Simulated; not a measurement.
# Sn2ZnIr2, r2SCAN: a self-consistent calculation at fixed positions

Program: an electronic-structure code (development build), plane waves with its own PAW datasets. The cell is a known structure type with other elements put in, at an estimated volume. It was generated, and needn't be a real material.

## Input

Lengths are in Å, energies in eV and positions fractional. Keys for the starting density, mixing and convergence are left out.

```yaml
crystal:
  lattice:
    - [0.0, 4.140741, 0.0]
    - [4.140741, 0.0, 0.0]
    - [2.070371, 2.070371, -5.070745]
  atoms:
    - { symbol: Sn, position: [0.375, 0.375, 0.25] }
    - { symbol: Sn, position: [0.625, 0.625, 0.75] }
    - { symbol: Zn, position: [0.0, 0.0, 0.0] }
    - { symbol: Ir, position: [0.75, 0.25, 0.5] }
    - { symbol: Ir, position: [0.25, 0.75, 0.5] }
kpoints:
  mp_grid: { grid: [5, 5, 4], shift: [0.0, 0.0, 0.5] }
magnetization:
  spin_polarized: false
scf:
  occupations: { method: gaussian, width: 0.0729 }
  lower_state_search: "off"
hamiltonian:
  pseudopotentials: { kind: paw }
  xc: r2scan
basis:
  ecutwfc: 500
```

## Result

- Free energy: -39296.8839 eV per cell, -7859.3768 eV per atom (its zero depends on the PAW datasets)
- Energy extrapolated to zero smearing: -39296.8818 eV per cell
- Valence electrons: 74
- k-points at the start of the run: 30
- Spin: not polarised

Electrons near each atom are the smooth valence density's integral over a sphere (radii in Å: Sn 1.40, Zn 1.40, Ir 1.40). The spheres may overlap, only waves up to 11 Å⁻¹ are summed, and the values aren't ionic charges.

| Atom | Electrons |
|---|---|
| Sn 1 | 13.13 |
| Sn 2 | 13.13 |
| Zn 3 | 10.88 |
| Ir 4 | 16.55 |
| Ir 5 | 16.55 |

Long-wave Fourier components of the smooth valence density, as its integral over the cell times exp(-iG·r), in electrons:

| h k l | d, Å | Re | Im |
|---|---|---|---|
| 0 0 1 | 5.071 | -17.7 | 0.00 |
| 0 1 0 | 3.833 | -4.39 | 0.00 |
| 0 1 1 | 3.833 | -4.39 | 0.00 |
| 1 0 0 | 3.833 | -4.39 | 0.00 |
| 1 0 1 | 3.833 | -4.39 | 0.00 |
| 1 1 1 | 2.928 | 4.73 | 0.00 |
| 1 -1 0 | 2.928 | 4.70 | 0.00 |
| 0 1 2 | 2.619 | 17.9 | 0.00 |
| 0 1 -1 | 2.619 | 17.9 | 0.00 |
| 1 0 2 | 2.619 | 17.9 | 0.00 |
| 1 0 -1 | 2.619 | 17.9 | 0.00 |
| 1 1 2 | 2.536 | 24.2 | 0.00 |
| 1 -1 1 | 2.536 | 24.2 | 0.00 |
| 1 1 0 | 2.536 | 24.2 | 0.00 |

This state isn't known to be the ground state.
